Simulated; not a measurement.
# Cu2As2O7, PBE: a self-consistent calculation at fixed positions

Program: an electronic-structure code (development build), plane waves with its own PAW datasets. The cell is a slab in vacuum. It was generated, and needn't be a real material.

## Input

Lengths are in Å, energies in eV and positions fractional. Keys for the starting density, mixing and convergence are left out.

```yaml
crystal:
  lattice:
    - [4.939125, 0.0, 0.0]
    - [1.273808, -5.397291, 0.0]
    - [0.0, 0.0, 20.3718941]
  atoms:
    - { symbol: Cu, position: [0.639135, 0.580409, 0.48626627] }
    - { symbol: Cu, position: [0.738308, 0.137502, 0.58459474] }
    - { symbol: As, position: [0.189612, 0.120479, 0.45837744] }
    - { symbol: As, position: [0.172551, 0.589748, 0.61324368] }
    - { symbol: O, position: [0.040013, 0.975711, 0.40247337] }
    - { symbol: O, position: [0.925281, 0.287968, 0.50845175] }
    - { symbol: O, position: [0.467497, 0.434451, 0.56420958] }
    - { symbol: O, position: [0.455161, 0.947776, 0.50856411] }
    - { symbol: O, position: [0.718215, 0.604455, 0.38675632] }
    - { symbol: O, position: [0.941061, 0.783293, 0.56735249] }
    - { symbol: O, position: [0.354316, 0.341391, 0.42091363] }
kpoints:
  mp_grid: { grid: [4, 4, 1], shift: [0.5, 0.0, 0.0] }
magnetization:
  spin_polarized: false
scf:
  occupations: { method: fermi_dirac }
hamiltonian:
  pseudopotentials: { kind: paw }
  xc: pbe
basis:
  ecutwfc: 420
efield:
  axis: 3
  dipole_correction: true
```

## Result

- Free energy: -26919.3305 eV per cell, -2447.2119 eV per atom (its zero depends on the PAW datasets)
- Energy extrapolated to zero smearing: -26919.0983 eV per cell
- Valence electrons: 110
- k-points at the start of the run: 8
- Spin: not polarised

Electrons near each atom are the smooth valence density's integral over a sphere (radii in Å: Cu 1.40, As 1.40, O 0.95). The spheres may overlap, only waves up to 11 Å⁻¹ are summed, and the values aren't ionic charges.

| Atom | Electrons |
|---|---|
| Cu 1 | 18.47 |
| Cu 2 | 18.53 |
| As 3 | 16.15 |
| As 4 | 14.87 |
| O 5 | 5.58 |
| O 6 | 5.73 |
| O 7 | 5.67 |
| O 8 | 5.64 |
| O 9 | 5.14 |
| O 10 | 5.72 |
| O 11 | 5.46 |

Long-wave Fourier components of the smooth valence density, as its integral over the cell times exp(-iG·r), in electrons:

| h k l | d, Å | Re | Im |
|---|---|---|---|
| 0 0 1 | 20.372 | -98.0 | 8.86 |
| 0 0 2 | 10.186 | 67.1 | -13.5 |
| 0 0 3 | 6.791 | -29.8 | 11.9 |
| 0 1 0 | 5.397 | -7.20 | -7.53 |
| 0 1 1 | 5.217 | 5.54 | 5.05 |
| 0 1 -1 | 5.217 | 5.68 | 10.4 |
| 0 0 4 | 5.093 | -0.59 | -4.87 |
| 1 0 0 | 4.807 | -1.38 | 8.68 |
| 0 1 2 | 4.769 | -2.14 | -4.25 |
| 0 1 -2 | 4.769 | -2.11 | -11.2 |
| 1 0 1 | 4.679 | 0.02 | -6.71 |
| 1 0 -1 | 4.679 | 6.10 | -10.9 |
| 1 0 2 | 4.347 | 0.54 | 5.93 |
| 1 0 -2 | 4.347 | -14.9 | 11.6 |

This state isn't known to be the ground state.
